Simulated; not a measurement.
# CrF6Rb2, PBE: a self-consistent calculation at fixed positions

Program: an electronic-structure code (development build), plane waves with its own PAW datasets. The cell is a known structure type with other elements put in, then strained and with its atoms displaced. It was generated, and needn't be a real material.

## Input

Lengths are in Å, energies in eV and positions fractional. Keys for the starting density, mixing and convergence are left out.

```yaml
crystal:
  lattice:
    - [3.033278, 5.015559, -0.151571]
    - [-2.935907, 4.959342, -0.06776]
    - [-0.065981, -0.099691, 4.739426]
  atoms:
    - { symbol: Cr, position: [0.015278, 0.995687, 0.001362] }
    - { symbol: F, position: [0.301828, 0.85396, 0.220505] }
    - { symbol: F, position: [0.846002, 0.315858, 0.238485] }
    - { symbol: F, position: [0.859109, 0.831567, 0.202411] }
    - { symbol: F, position: [0.168661, 0.161517, 0.784708] }
    - { symbol: F, position: [0.155206, 0.684955, 0.76149] }
    - { symbol: F, position: [0.702784, 0.146271, 0.778234] }
    - { symbol: Rb, position: [0.3223, 0.352074, 0.283653] }
    - { symbol: Rb, position: [0.680784, 0.632908, 0.708357] }
kpoints:
  mp_grid: { grid: [4, 4, 4], shift: [0.5, 0.0, 0.0] }
magnetization:
  spin_polarized: false
scf:
  occupations: { method: fermi_dirac }
  lower_state_search: "off"
hamiltonian:
  pseudopotentials: { kind: paw }
  xc: pbe
basis:
  ecutwfc: 420
```

## Result

- Free energy: -14769.4291 eV per cell, -1641.0477 eV per atom (its zero depends on the PAW datasets)
- Energy extrapolated to zero smearing: -14769.2445 eV per cell
- Valence electrons: 74
- k-points at the start of the run: 32
- Spin: not polarised

Electrons near each atom are the smooth valence density's integral over a sphere (radii in Å: Cr 1.40, F 0.96, Rb 1.40). The spheres may overlap, only waves up to 11 Å⁻¹ are summed, and the values aren't ionic charges.

| Atom | Electrons |
|---|---|
| Cr 1 | 14.46 |
| F 2 | 6.72 |
| F 3 | 6.67 |
| F 4 | 6.67 |
| F 5 | 6.67 |
| F 6 | 6.67 |
| F 7 | 6.68 |
| Rb 8 | 7.47 |
| Rb 9 | 7.48 |

Long-wave Fourier components of the smooth valence density, as the integral over the cell of the density times exp(-iG·r), in electrons:

| h k l | d, Å | Re | Im |
|---|---|---|---|
| 1 0 0 | 5.161 | 16.6 | -1.63 |
| 0 1 0 | 5.079 | 12.5 | 0.03 |
| 1 1 0 | 4.983 | 14.8 | -0.76 |
| 0 0 1 | 4.735 | 14.9 | 0.01 |
| 1 0 -1 | 3.571 | 13.3 | -0.37 |
| 1 1 -1 | 3.508 | 11.7 | 0.26 |
| 0 1 1 | 3.466 | 14.5 | 0.54 |
| 0 1 -1 | 3.461 | 13.0 | 0.69 |
| 1 0 1 | 3.412 | 11.7 | -1.60 |
| 1 1 1 | 3.362 | 10.4 | -0.23 |
| 1 -1 0 | 2.983 | 6.86 | -2.61 |
| 2 1 0 | 2.925 | 6.87 | 0.58 |
| 1 2 0 | 2.880 | 5.92 | 0.67 |
| 2 0 0 | 2.581 | -11.5 | -0.61 |

This state isn't known to be the ground state. Spin polarisation was switched off, and a magnetic state may lie much lower.
